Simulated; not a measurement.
# CuCrS2, PBE: a self-consistent calculation at fixed positions

Program: an electronic-structure code (development build), plane waves with its own PAW datasets. The cell is strained, with displaced atoms. It was generated, and needn't be a real material.

## Input

Lengths are in Å, energies in eV and positions fractional. Keys for the starting density, mixing and convergence are left out.

```yaml
crystal:
  lattice:
    - [3.515066, -0.072057, 0.016005]
    - [-1.819936, 3.070302, -0.041268]
    - [0.070255, -2.091613, 6.261538]
  atoms:
    - { symbol: Cu, position: [0.156111, 0.275274, 0.457874], spin: 1, spin_axis: [0.01064, -0.31681, 0.94843] }
    - { symbol: Cr, position: [0.964721, 0.943818, 0.997186], spin: -3, spin_axis: [0.01064, -0.31681, 0.94843] }
    - { symbol: S, position: [0.361272, 0.590694, 0.796452] }
    - { symbol: S, position: [0.714022, 0.434232, 0.204618] }
kpoints:
  mp_grid: { grid: [6, 6, 3], shift: [0.0, 0.5, 0.5] }
magnetization:
  noncollinear: true
  spin_orbit: false
scf:
  occupations: { method: cold, width: 0.1559 }
hamiltonian:
  pseudopotentials: { kind: paw }
  xc: pbe
basis:
  ecutwfc: 420
```

## Result

- Free energy: -11808.2153 eV per cell, -2952.0538 eV per atom (its zero depends on the PAW datasets)
- Energy extrapolated to zero smearing: -11808.2167 eV per cell
- Valence electrons: 45
- k-points at the start of the run: 54
- Spin: spinor wavefunctions
- Total spin moment of the cell: about (0.0, 0.9, -2.8) μB

Electrons near each atom are the smooth valence density's integral over a sphere (radii in Å: Cu 1.40, Cr 1.40, S 1.32). The spheres may overlap, only waves up to 11 Å⁻¹ are summed, and the values aren't ionic charges. The spin moments are the program's own, under a smooth weight round each atom that overlaps its neighbours', so an atom can show some of a neighbour's spin and they needn't add up to the total.

| Atom | Electrons | Spin moment (x, y, z), μB |
|---|---|---|
| Cu 1 | 18.50 | 0.00, 0.01, -0.03 |
| Cr 2 | 13.70 | -0.03, 0.80, -2.40 |
| S 3 | 5.69 | 0.00, 0.03, -0.10 |
| S 4 | 5.49 | 0.00, 0.02, -0.07 |

Long-wave Fourier components of the smooth valence density, as the integral over the cell of the density times exp(-iG·r), in electrons:

| h k l | d, Å | Re | Im |
|---|---|---|---|
| 0 0 1 | 6.238 | -1.72 | -4.38 |
| 0 0 2 | 3.119 | 17.7 | 7.83 |
| 1 -1 0 | 3.044 | 20.0 | 8.76 |
| 0 1 -1 | 3.003 | 15.9 | 16.3 |
| 1 -1 1 | 2.955 | -3.33 | -12.5 |
| 1 0 0 | 2.948 | 14.8 | -9.42 |
| 0 1 0 | 2.866 | 2.00 | -10.6 |
| 1 0 -1 | 2.848 | -0.27 | 16.4 |
| 0 1 -2 | 2.570 | 3.22 | -8.03 |
| 1 -1 -1 | 2.559 | -0.07 | -8.05 |
| 1 0 1 | 2.514 | 0.45 | 10.1 |
| 1 -1 2 | 2.407 | 9.98 | 11.9 |
| 1 0 -2 | 2.339 | 8.06 | -11.1 |
| 0 1 1 | 2.331 | 3.77 | 15.7 |

This state isn't known to be the ground state.
